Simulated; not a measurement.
# Ni2Se2, PBE: a self-consistent calculation at fixed positions

Program: an electronic-structure code (development build), plane waves with its own PAW datasets. The cell is a known structure type with other elements put in, at an estimated volume. It was generated, and needn't be a real material.

## Input

Lengths are in Å, energies in eV and positions fractional. Keys for the starting density, mixing and convergence are left out.

```yaml
crystal:
  lattice:
    - [5.23890857, 2.61945428, 2.61945428]
    - [2.61945428, 5.23890857, 2.61945428]
    - [2.61945428, 2.61945428, 5.23890857]
  atoms:
    - { symbol: Ni, position: [0.0, 0.0, 0.0], spin: 2.0 }
    - { symbol: Ni, position: [0.5, 0.5, 0.5], spin: -2.0 }
    - { symbol: Se, position: [0.25, 0.25, 0.25] }
    - { symbol: Se, position: [0.75, 0.75, 0.75] }
kpoints:
  mp_grid: { grid: [6, 6, 6], shift: [0.5, 0.5, 0.5] }
magnetization:
  spin_polarized: true
scf:
  occupations: { method: fermi_dirac, width: 0.0618 }
hamiltonian:
  pseudopotentials: { kind: paw }
  xc: pbe
basis:
  ecutwfc: 420
```

## Result

- Free energy: -22617.7648 eV per cell, -5654.4412 eV per atom (its zero depends on the PAW datasets)
- Energy extrapolated to zero smearing: -22617.7486 eV per cell
- Valence electrons: 68
- k-points at the start of the run: 28
- Spin: collinear
- Total spin moment of the cell: about 0.0 μB

Electrons near each atom are the smooth valence density's integral over a sphere (radii in Å: Ni 1.38, Se 1.40). The spheres may overlap, only waves up to 11 Å⁻¹ are summed, and the values aren't ionic charges. The spin moments are the program's own, from other spheres that don't overlap.

| Atom | Electrons | Spin moment, μB |
|---|---|---|
| Ni 1 | 17.40 | 0.73 |
| Ni 2 | 17.40 | -0.73 |
| Se 3 | 15.05 | 0.00 |
| Se 4 | 15.05 | 0.00 |

Long-wave Fourier components of the smooth valence density, as the integral over the cell of the density times exp(-iG·r), in electrons:

| h k l | d, Å | Re | Im |
|---|---|---|---|
| 0 1 1 | 3.025 | 5.43 | 0.00 |
| 1 0 1 | 3.025 | 5.43 | 0.00 |
| 1 1 0 | 3.025 | 5.43 | 0.00 |
| 2 2 2 | 3.025 | 5.43 | 0.00 |
| 1 1 2 | 2.619 | 44.9 | 0.00 |
| 1 2 1 | 2.619 | 44.9 | 0.00 |
| 2 1 1 | 2.619 | 44.9 | 0.00 |
| 0 1 -1 | 1.852 | 34.0 | 0.00 |
| 1 0 -1 | 1.852 | 34.0 | 0.00 |
| 1 -1 0 | 1.852 | 34.0 | 0.00 |
| 2 3 3 | 1.852 | 34.0 | 0.00 |
| 3 2 3 | 1.852 | 34.0 | 0.00 |
| 3 3 2 | 1.852 | 34.0 | 0.00 |
| 0 0 2 | 1.580 | 4.76 | 0.00 |

This state isn't known to be the ground state.
